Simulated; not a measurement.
# P, PBEsol: a self-consistent calculation at fixed positions

Program: an electronic-structure code (development build), plane waves with its own PAW datasets. The system is an isolated atom, molecule or cluster in a periodic box.

## Input

Lengths are in Å, energies in eV and positions fractional. Keys for the starting density, mixing and convergence are left out.

```yaml
crystal:
  lattice:
    - [10.458394, 0.0, 0.0]
    - [0.0, 10.458394, 0.0]
    - [0.0, 0.0, 10.458394]
  atoms:
    - { symbol: P, position: [0.5, 0.5, 0.5], spin: 3.0 }
kpoints:
  mp_grid: { grid: [1, 1, 1], shift: [0.0, 0.0, 0.0] }
magnetization:
  spin_polarized: true
scf:
  occupations: { method: gaussian, width: 0.1675 }
hamiltonian:
  pseudopotentials: { kind: paw }
  xc: pbesol
basis:
  ecutwfc: 420
```

## Result

- Free energy: -736.1359 eV per cell, -736.1359 eV per atom (its zero depends on the PAW datasets)
- Energy extrapolated to zero smearing: -736.1359 eV per cell
- Valence electrons: 5
- k-points at the start of the run: 1
- Spin: collinear
- Total spin moment of the cell: about 3.0 μB

Electrons near each atom are the smooth valence density's integral over a sphere (radii in Å: P 1.39). The spheres may overlap, only waves up to 11 Å⁻¹ are summed, and the values aren't ionic charges. The spin moments are the program's own, from other spheres that don't overlap.

| Atom | Electrons | Spin moment, μB |
|---|---|---|
| P 1 | 3.73 | 3.00 |

Long-wave Fourier components of the smooth valence density, as its integral over the cell times exp(-iG·r), in electrons:

| h k l | d, Å | Re | Im |
|---|---|---|---|
| 0 0 1 | 10.458 | -4.55 | 0.00 |
| 0 1 0 | 10.458 | -4.55 | 0.00 |
| 1 0 0 | 10.458 | -4.55 | 0.00 |
| 0 1 1 | 7.395 | 4.15 | 0.00 |
| 0 1 -1 | 7.395 | 4.15 | 0.00 |
| 1 0 1 | 7.395 | 4.15 | 0.00 |
| 1 0 -1 | 7.395 | 4.15 | 0.00 |
| 1 1 0 | 7.395 | 4.15 | 0.00 |
| 1 -1 0 | 7.395 | 4.15 | 0.00 |
| 1 1 1 | 6.038 | -3.79 | 0.00 |
| 1 1 -1 | 6.038 | -3.79 | 0.00 |
| 1 -1 1 | 6.038 | -3.79 | 0.00 |
| 1 -1 -1 | 6.038 | -3.79 | 0.00 |
| 0 0 2 | 5.229 | 3.46 | 0.00 |

This state isn't known to be the ground state.
